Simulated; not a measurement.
# In2S4Hg2, PBE: a self-consistent calculation at fixed positions

Program: an electronic-structure code (development build), plane waves with its own PAW datasets. The cell is a known structure type with other elements put in, at an estimated volume, with no exact symmetry. It was generated, and needn't be a real material.

## Input

Lengths are in Å, energies in eV and positions fractional. Keys for the starting density, mixing and convergence are left out.

```yaml
crystal:
  lattice:
    - [-3.85816542, 3.86344387, 3.28630679]
    - [3.84913724, -3.86649728, 3.27925552]
    - [3.86291862, 3.87125048, -3.28990945]
  atoms:
    - { symbol: In, position: [0.749402, 0.252076, 0.492117] }
    - { symbol: In, position: [0.243276, 0.743887, 0.503479] }
    - { symbol: S, position: [0.677429, 0.182253, 0.852183] }
    - { symbol: S, position: [0.177113, 0.319871, 0.504644] }
    - { symbol: S, position: [0.330614, 0.838801, 0.163924] }
    - { symbol: S, position: [0.820346, 0.669587, 0.484176] }
    - { symbol: Hg, position: [0.250261, 0.244836, 0.992362] }
    - { symbol: Hg, position: [0.742518, 0.750861, 0.999982] }
kpoints:
  mp_grid: { grid: [4, 4, 4], shift: [0.0, 0.5, 0.5] }
magnetization:
  spin_polarized: false
scf:
  occupations: { method: fermi_dirac, width: 0.0279 }
  lower_state_search: "off"
hamiltonian:
  pseudopotentials: { kind: paw }
  xc: pbe
basis:
  ecutwfc: 420
```

## Result

- Free energy: -42432.0137 eV per cell, -5304.0017 eV per atom (its zero depends on the PAW datasets)
- Energy extrapolated to zero smearing: -42432.0077 eV per cell
- Valence electrons: 90
- k-points at the start of the run: 32
- Spin: not polarised

Electrons near each atom are the smooth valence density's integral over a sphere (radii in Å: In 1.40, S 1.32, Hg 1.40). The spheres may overlap, only waves up to 11 Å⁻¹ are summed, and the values aren't ionic charges.

| Atom | Electrons |
|---|---|
| In 1 | 11.52 |
| In 2 | 11.49 |
| S 3 | 5.18 |
| S 4 | 5.20 |
| S 5 | 5.25 |
| S 6 | 5.24 |
| Hg 7 | 18.38 |
| Hg 8 | 18.38 |

Long-wave Fourier components of the smooth valence density, as its integral over the cell times exp(-iG·r), in electrons:

| h k l | d, Å | Re | Im |
|---|---|---|---|
| 0 0 1 | 5.465 | 8.80 | -0.07 |
| 1 -1 0 | 5.458 | 9.19 | -0.44 |
| 0 1 -1 | 5.008 | 0.45 | 0.06 |
| 1 0 -1 | 5.006 | -2.85 | 0.21 |
| 1 0 0 | 5.003 | -0.66 | 0.13 |
| 0 1 0 | 4.992 | 0.26 | -0.41 |
| 1 -1 1 | 3.867 | 38.8 | 1.44 |
| 1 -1 -1 | 3.856 | 39.6 | -0.63 |
| 1 1 -1 | 3.283 | -30.6 | -0.89 |
| 0 1 -2 | 3.063 | -9.52 | -0.07 |
| 1 0 -2 | 3.059 | 7.93 | 0.27 |
| 2 -1 0 | 3.058 | 5.94 | -0.11 |
| 1 0 1 | 3.058 | -7.23 | 0.33 |
| 1 -2 1 | 3.057 | 7.76 | 0.03 |

This state isn't known to be the ground state.
